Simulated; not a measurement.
# RbZrO3, r2SCAN: a self-consistent calculation at fixed positions

Program: an electronic-structure code (development build), plane waves with its own PAW datasets. The cell is a known structure type with other elements put in, at an estimated volume. It was generated, and needn't be a real material.

## Input

Lengths are in Å, energies in eV and positions fractional. Keys for the starting density, mixing and convergence are left out.

```yaml
crystal:
  lattice:
    - [-4.071369, 0.0, 0.0]
    - [0.0, -2.969386, 2.990623]
    - [0.0, 2.969386, 2.990623]
  atoms:
    - { symbol: Rb, position: [0.0, 0.0, 0.0] }
    - { symbol: Zr, position: [0.5, 0.5206, 0.5206] }
    - { symbol: O, position: [0.0, 0.4644, 0.4644] }
    - { symbol: O, position: [0.5, 0.9632, 0.4906] }
    - { symbol: O, position: [0.5, 0.4906, 0.9632] }
kpoints:
  mp_grid: { grid: [5, 4, 4], shift: [0.5, 0.5, 0.5] }
magnetization:
  spin_polarized: false
scf:
  occupations: { method: fermi_dirac, width: 0.0436 }
  lower_state_search: "off"
hamiltonian:
  pseudopotentials: { kind: paw }
  xc: r2scan
basis:
  ecutwfc: 500
```

## Result

- Free energy: -9183.1770 eV per cell, -1836.6354 eV per atom (its zero depends on the PAW datasets)
- Energy extrapolated to zero smearing: -9183.1590 eV per cell
- Valence electrons: 39
- k-points at the start of the run: 18
- Spin: not polarised

Electrons near each atom are the smooth valence density's integral over a sphere (radii in Å: Rb 1.40, Zr 1.40, O 0.95). The spheres may overlap, only waves up to 11 Å⁻¹ are summed, and the values aren't ionic charges.

| Atom | Electrons |
|---|---|
| Rb 1 | 7.54 |
| Zr 2 | 10.88 |
| O 3 | 5.69 |
| O 4 | 5.72 |
| O 5 | 5.72 |

Long-wave Fourier components of the smooth valence density, as its integral over the cell times exp(-iG·r), in electrons:

| h k l | d, Å | Re | Im |
|---|---|---|---|
| 0 0 1 | 4.214 | -7.27 | 0.76 |
| 0 1 0 | 4.214 | -7.27 | 0.76 |
| 1 0 0 | 4.071 | -7.25 | 0.00 |
| 0 1 1 | 2.991 | 5.24 | -2.17 |
| 0 1 -1 | 2.969 | 5.57 | 0.00 |
| 1 0 1 | 2.928 | 5.50 | -2.51 |
| 1 0 -1 | 2.928 | 5.50 | 2.51 |
| 1 1 0 | 2.928 | 5.50 | -2.51 |
| 1 -1 0 | 2.928 | 5.50 | 2.51 |
| 1 1 1 | 2.410 | 9.30 | 4.99 |
| 1 -1 -1 | 2.410 | 9.30 | -4.99 |
| 1 1 -1 | 2.399 | 9.68 | 0.00 |
| 1 -1 1 | 2.399 | 9.68 | 0.00 |
| 0 0 2 | 2.107 | 14.7 | 2.39 |

This state isn't known to be the ground state.
